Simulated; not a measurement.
# Rh2CdY2, r2SCANh: a self-consistent calculation at fixed positions

Program: an electronic-structure code (development build), plane waves with its own PAW datasets. The cell is a known structure type with other elements put in, then strained and with its atoms displaced. It was generated, and needn't be a real material.

## Input

Lengths are in Å, energies in eV and positions fractional. Keys for the starting density, mixing and convergence are left out.

```yaml
crystal:
  lattice:
    - [-2.292383, 2.922486, 4.668308]
    - [4.512219, 0.035277, -0.058793]
    - [2.338301, 2.773474, -4.549257]
  atoms:
    - { symbol: Rh, position: [0.694289, 0.49908, 0.683315] }
    - { symbol: Rh, position: [0.258047, 0.509522, 0.250242] }
    - { symbol: Cd, position: [0.007797, 0.008751, 0.984451] }
    - { symbol: "Y", position: [0.680444, 0.204685, 0.274529] }
    - { symbol: "Y", position: [0.332497, 0.808551, 0.705212] }
kpoints:
  mp_grid: { grid: [2, 3, 2], shift: [0, 0, 0] }
magnetization:
  spin_polarized: false
scf:
  occupations: { method: gaussian, width: 0.2 }
hamiltonian:
  pseudopotentials: { kind: paw }
  xc: r2scanh
basis:
  ecutwfc: 500
```

## Result

The hybrid ran on the mesh above. Its free energy and density were then corrected to a 4×5×4 mesh, by adding the change that an r2SCAN run showed between the two meshes.

- Free energy: -28819.2522 eV per cell, -5763.8504 eV per atom (its zero depends on the PAW datasets)
- Valence electrons: 76
- k-points at the start of the run: 8
- Spin: not polarised

Electrons near each atom are the smooth valence density's integral over a sphere (radii in Å: Rh 1.40, Cd 1.40, Y 1.40). The spheres may overlap, only waves up to 11 Å⁻¹ are summed, and the values aren't ionic charges.

| Atom | Electrons |
|---|---|
| Rh 1 | 16.27 |
| Rh 2 | 16.30 |
| Cd 3 | 18.88 |
| Y 4 | 8.71 |
| Y 5 | 8.72 |

Long-wave Fourier components of the smooth valence density, as its integral over the cell times exp(-iG·r), in electrons:

| h k l | d, Å | Re | Im |
|---|---|---|---|
| 1 0 0 | 4.925 | 4.10 | -1.41 |
| 0 0 1 | 4.746 | 7.67 | 0.21 |
| 1 0 -1 | 4.575 | 32.7 | -2.85 |
| 1 -1 -1 | 4.089 | -5.56 | -0.93 |
| 0 1 0 | 4.004 | -6.02 | -0.34 |
| 0 1 1 | 3.564 | 8.44 | 1.41 |
| 1 -1 0 | 3.507 | 6.72 | 0.78 |
| 2 -1 -1 | 2.847 | 22.5 | -2.09 |
| 1 0 1 | 2.846 | 4.78 | -5.79 |
| 1 1 0 | 2.818 | 24.1 | -1.31 |
| 1 -1 -2 | 2.805 | 25.4 | -4.62 |
| 2 0 -1 | 2.736 | 17.0 | -4.01 |
| 0 1 -1 | 2.723 | 23.5 | -3.54 |
| 1 0 -2 | 2.643 | 14.9 | -3.06 |

This state isn't known to be the ground state.
